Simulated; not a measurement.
# LaPb3, a composed functional: a self-consistent calculation at fixed positions

Program: an electronic-structure code (development build), plane waves with its own PAW datasets. The cell is a known structure type with other elements put in, then strained and with its atoms displaced. It was generated, and needn't be a real material.

## Input

Lengths are in Å, energies in eV and positions fractional. Keys for the starting density, mixing and convergence are left out.

```yaml
crystal:
  lattice:
    - [4.72606, -0.129637, -0.027801]
    - [-0.129637, 4.893648, 0.038432]
    - [-0.027801, 0.038432, 4.803452]
  atoms:
    - { symbol: La, position: [0.098484, 0.996517, 0.981185] }
    - { symbol: Pb, position: [0.05214, 0.42734, 0.444661] }
    - { symbol: Pb, position: [0.574851, 0.027452, 0.487817] }
    - { symbol: Pb, position: [0.415325, 0.499411, 0.0218] }
kpoints:
  mp_grid: { grid: [4, 4, 4], shift: [0.5, 0.5, 0.0] }
magnetization:
  spin_polarized: false
scf:
  occupations: { method: fermi_dirac, width: 0.034 }
  lower_state_search: "off"
hamiltonian:
  pseudopotentials: { kind: paw }
  xc: { exchange: { slater: 0.31, rpw86: 0.69 }, correlation: lyp }
basis:
  ecutwfc: 420
```

## Result

- Free energy: -41682.1651 eV per cell, -10420.5413 eV per atom (its zero depends on the PAW datasets)
- Energy extrapolated to zero smearing: -41682.1582 eV per cell
- Valence electrons: 53
- k-points at the start of the run: 32
- Spin: not polarised

Electrons near each atom are the smooth valence density's integral over a sphere (radii in Å: La 1.40, Pb 1.40). The spheres may overlap, only waves up to 11 Å⁻¹ are summed, and the values aren't ionic charges.

| Atom | Electrons |
|---|---|
| La 1 | 8.42 |
| Pb 2 | 12.29 |
| Pb 3 | 12.17 |
| Pb 4 | 12.33 |

Long-wave Fourier components of the smooth valence density, as its integral over the cell times exp(-iG·r), in electrons:

| h k l | d, Å | Re | Im |
|---|---|---|---|
| 0 1 0 | 4.888 | -2.61 | -6.48 |
| 0 0 1 | 4.803 | -3.04 | -5.06 |
| 1 0 0 | 4.721 | -2.86 | -8.06 |
| 1 -1 0 | 3.491 | -2.91 | 9.96 |
| 0 1 1 | 3.452 | -6.15 | 8.75 |
| 0 1 -1 | 3.400 | -3.33 | 1.35 |
| 1 0 -1 | 3.385 | -2.51 | -7.60 |
| 1 0 1 | 3.348 | -4.26 | -8.91 |
| 1 1 0 | 3.308 | -3.95 | 5.40 |
| 1 -1 -1 | 2.850 | 17.8 | -7.12 |
| 1 -1 1 | 2.798 | 22.5 | -3.57 |
| 1 1 1 | 2.728 | 20.8 | 0.55 |
| 1 1 -1 | 2.721 | 19.3 | -3.88 |
| 0 2 0 | 2.444 | 17.4 | 2.74 |

This state isn't known to be the ground state.
